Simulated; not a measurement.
# Dy2Si6Ir2, PBE: a self-consistent calculation at fixed positions

Program: an electronic-structure code (development build), plane waves with its own PAW datasets. The cell is a known structure type with other elements put in, at an estimated volume. It was generated, and needn't be a real material.

## Input

Lengths are in Å, energies in eV and positions fractional. Keys for the starting density, mixing and convergence are left out.

```yaml
crystal:
  lattice:
    - [4.20173042, 4.20173042, 0.0]
    - [-4.20173042, 4.20173042, 0.0]
    - [2.10086521, 2.10086521, -4.82737359]
  atoms:
    - { symbol: Dy, position: [0.0, 0.0, 0.0], spin: 5.0 }
    - { symbol: Dy, position: [0.5, 0.5, 0.0], spin: 5.0 }
    - { symbol: Si, position: [0.0115, 0.75, 0.477], spin: 0.0 }
    - { symbol: Si, position: [0.5115, 0.25, 0.477], spin: 0.0 }
    - { symbol: Si, position: [0.0115, 0.25, 0.477], spin: 0.0 }
    - { symbol: Si, position: [0.5115, 0.75, 0.477], spin: 0.0 }
    - { symbol: Ir, position: [0.1553, 0.5, 0.6894], spin: 1.0 }
    - { symbol: Ir, position: [0.6553, 0.0, 0.6894], spin: 1.0 }
    - { symbol: Si, position: [0.4112, 0.0, 0.1776], spin: 0.0 }
    - { symbol: Si, position: [0.9112, 0.5, 0.1776], spin: 0.0 }
kpoints:
  mp_grid: { grid: [4, 3, 4], shift: [0.0, 0.5, 0.0] }
magnetization:
  spin_polarized: true
scf:
  occupations: { method: fermi_dirac }
hamiltonian:
  pseudopotentials: { kind: paw }
  xc: pbe
basis:
  ecutwfc: 420
```

## Result

- Free energy: -48904.0072 eV per cell, -4890.4007 eV per atom (its zero depends on the PAW datasets)
- Energy extrapolated to zero smearing: -48903.8367 eV per cell
- Valence electrons: 98
- k-points at the start of the run: 26 (the crystal's symmetry wasn't imposed)
- Spin: collinear
- Total spin moment of the cell: about 9.3 μB

Electrons near each atom are the smooth valence density's integral over a sphere (radii in Å: Dy 1.40, Si 1.40, Ir 1.40). The spheres may overlap, only waves up to 11 Å⁻¹ are summed, and the values aren't ionic charges. The spin moments are the program's own, from other spheres that don't overlap.

| Atom | Electrons | Spin moment, μB |
|---|---|---|
| Dy 1 | 17.81 | 4.66 |
| Dy 2 | 17.81 | 4.65 |
| Si 3 | 3.77 | 0.00 |
| Si 4 | 3.77 | 0.00 |
| Si 5 | 3.77 | 0.00 |
| Si 6 | 3.77 | 0.00 |
| Ir 7 | 16.49 | 0.01 |
| Ir 8 | 16.49 | 0.01 |
| Si 9 | 3.67 | 0.00 |
| Si 10 | 3.67 | 0.00 |

Long-wave Fourier components of the smooth valence density, as its integral over the cell times exp(-iG·r), in electrons:

| h k l | d, Å | Re | Im |
|---|---|---|---|
| 0 0 1 | 4.827 | 14.7 | 19.6 |
| 1 1 0 | 3.853 | 12.5 | 18.3 |
| 1 1 1 | 3.853 | 12.5 | -18.3 |
| 1 -1 0 | 3.853 | 12.5 | 18.3 |
| 1 -1 1 | 3.853 | 12.5 | -18.3 |
| 0 2 0 | 2.971 | 42.6 | 0.00 |
| 2 0 1 | 2.971 | 42.6 | 0.01 |
| 1 1 2 | 2.555 | 38.5 | -2.24 |
| 1 1 -1 | 2.555 | 38.5 | 2.24 |
| 1 -1 2 | 2.555 | 38.5 | -2.24 |
| 1 -1 -1 | 2.555 | 38.5 | 2.24 |
| 0 2 1 | 2.530 | 18.5 | 14.5 |
| 0 2 -1 | 2.530 | 18.5 | -14.5 |
| 2 0 0 | 2.530 | 18.5 | -14.4 |

This state isn't known to be the ground state. An open f shell has many self-consistent states, and a run often ends in a higher one.
